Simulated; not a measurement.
# TbAl2Ge2, LDA: a self-consistent calculation at fixed positions

Program: an electronic-structure code (development build), plane waves with its own PAW datasets. The cell is strained, with displaced atoms. It was generated, and needn't be a real material.

## Input

Lengths are in Å, energies in eV and positions fractional. Keys for the starting density, mixing and convergence are left out.

```yaml
crystal:
  lattice:
    - [4.22982, -0.06484, 0.001192]
    - [-2.171063, 3.71064, 0.015414]
    - [0.001873, 0.029055, 6.672044]
  atoms:
    - { symbol: Tb, position: [0.014468, 0.008389, 0.004566] }
    - { symbol: Al, position: [0.329071, 0.679577, 0.643876] }
    - { symbol: Al, position: [0.677416, 0.301107, 0.357032] }
    - { symbol: Ge, position: [0.342539, 0.681212, 0.266384] }
    - { symbol: Ge, position: [0.650635, 0.323309, 0.722345] }
kpoints:
  mp_grid: { grid: [5, 5, 3], shift: [0.5, 0.0, 0.5] }
magnetization:
  spin_polarized: false
scf:
  occupations: { method: gaussian, width: 0.0398 }
  lower_state_search: "off"
hamiltonian:
  pseudopotentials: { kind: paw }
  xc: lda
basis:
  ecutwfc: 420
```

## Result

- Free energy: -19187.8080 eV per cell, -3837.5616 eV per atom (its zero depends on the PAW datasets)
- Energy extrapolated to zero smearing: -19187.7672 eV per cell
- Valence electrons: 53
- k-points at the start of the run: 38
- Spin: not polarised

Electrons near each atom are the smooth valence density's integral over a sphere (radii in Å: Tb 1.40, Al 1.40, Ge 1.40). The spheres may overlap, only waves up to 11 Å⁻¹ are summed, and the values aren't ionic charges.

| Atom | Electrons |
|---|---|
| Tb 1 | 16.90 |
| Al 2 | 2.25 |
| Al 3 | 2.26 |
| Ge 4 | 13.31 |
| Ge 5 | 13.30 |

Long-wave Fourier components of the smooth valence density, as the integral over the cell of the density times exp(-iG·r), in electrons:

| h k l | d, Å | Re | Im |
|---|---|---|---|
| 0 0 1 | 6.672 | 10.6 | -0.61 |
| 1 -1 0 | 3.715 | 1.28 | -0.81 |
| 0 1 0 | 3.677 | 3.28 | -0.62 |
| 1 0 0 | 3.618 | 0.11 | -1.45 |
| 0 0 2 | 3.336 | -7.59 | -2.14 |
| 1 -1 -1 | 3.251 | -2.42 | -0.22 |
| 1 -1 1 | 3.241 | 30.9 | 0.55 |
| 0 1 1 | 3.232 | 31.0 | -0.64 |
| 0 1 -1 | 3.208 | -3.43 | 0.63 |
| 1 0 1 | 3.187 | -1.53 | -2.34 |
| 1 0 -1 | 3.174 | 29.6 | -1.00 |
| 1 -1 -2 | 2.487 | 22.1 | -0.23 |
| 0 1 2 | 2.481 | 12.9 | -0.90 |
| 1 -1 2 | 2.478 | 14.2 | -0.54 |

This state isn't known to be the ground state. Spin polarisation was switched off, and a magnetic state may lie much lower.
